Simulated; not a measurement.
# Cs2Cl6Cd2, PBE: a self-consistent calculation at fixed positions

Program: an electronic-structure code (development build), plane waves with its own PAW datasets. The cell is a known structure type with other elements put in, at an estimated volume. It was generated, and needn't be a real material.

## Input

Lengths are in Å, energies in eV and positions fractional. Keys for the starting density, mixing and convergence are left out.

```yaml
crystal:
  lattice:
    - [7.559073, 0.0, 0.0]
    - [-3.779537, 6.546354, 0.0]
    - [0.0, 0.0, 6.467667]
  atoms:
    - { symbol: Cs, position: [0.6667, 0.3333, 0.25] }
    - { symbol: Cs, position: [0.3334, 0.6667, 0.75] }
    - { symbol: Cl, position: [0.1667, 0.8333, 0.25] }
    - { symbol: Cl, position: [0.3334, 0.1667, 0.75] }
    - { symbol: Cl, position: [0.1667, 0.3334, 0.25] }
    - { symbol: Cl, position: [0.8333, 0.1667, 0.75] }
    - { symbol: Cl, position: [0.6666, 0.8333, 0.25] }
    - { symbol: Cl, position: [0.8333, 0.6666, 0.75] }
    - { symbol: Cd, position: [0.0, 0.0, 0.0] }
    - { symbol: Cd, position: [0.0, 0.0, 0.5] }
kpoints:
  mp_grid: { grid: [3, 3, 3], shift: [0.0, 0.0, 0.0] }
magnetization:
  spin_polarized: false
scf:
  occupations: { method: fermi_dirac }
  lower_state_search: "off"
hamiltonian:
  pseudopotentials: { kind: paw }
  xc: pbe
basis:
  ecutwfc: 420
```

## Result

- Free energy: -34342.3610 eV per cell, -3434.2361 eV per atom (its zero depends on the PAW datasets)
- Energy extrapolated to zero smearing: -34342.3610 eV per cell
- Valence electrons: 100
- k-points at the start of the run: 8
- Spin: not polarised

Electrons near each atom are the smooth valence density's integral over a sphere (radii in Å: Cs 1.40, Cl 1.28, Cd 1.40). The spheres may overlap, only waves up to 11 Å⁻¹ are summed, and the values aren't ionic charges.

| Atom | Electrons |
|---|---|
| Cs 1 | 6.67 |
| Cs 2 | 6.67 |
| Cl 3 | 6.18 |
| Cl 4 | 6.18 |
| Cl 5 | 6.18 |
| Cl 6 | 6.18 |
| Cl 7 | 6.18 |
| Cl 8 | 6.18 |
| Cd 9 | 18.53 |
| Cd 10 | 18.53 |

Long-wave Fourier components of the smooth valence density, as its integral over the cell times exp(-iG·r), in electrons:

| h k l | d, Å | Re | Im |
|---|---|---|---|
| 0 1 0 | 6.546 | 35.3 | 0.00 |
| 1 0 0 | 6.546 | 35.3 | 0.00 |
| 1 -1 0 | 6.546 | 35.3 | 0.00 |
| 0 1 1 | 4.601 | -0.13 | 0.00 |
| 0 1 -1 | 4.601 | 0.13 | 0.00 |
| 1 -1 1 | 4.601 | -0.13 | 0.00 |
| 1 -1 -1 | 4.601 | 0.13 | 0.00 |
| 1 0 1 | 4.601 | 0.13 | 0.00 |
| 1 0 -1 | 4.601 | -0.13 | 0.00 |
| 1 1 0 | 3.780 | 29.9 | 0.00 |
| 1 -2 0 | 3.780 | 29.9 | 0.00 |
| 2 -1 0 | 3.780 | 29.9 | -0.01 |
| 0 2 0 | 3.273 | 12.9 | 0.00 |
| 2 0 0 | 3.273 | 12.9 | 0.00 |

This state isn't known to be the ground state.
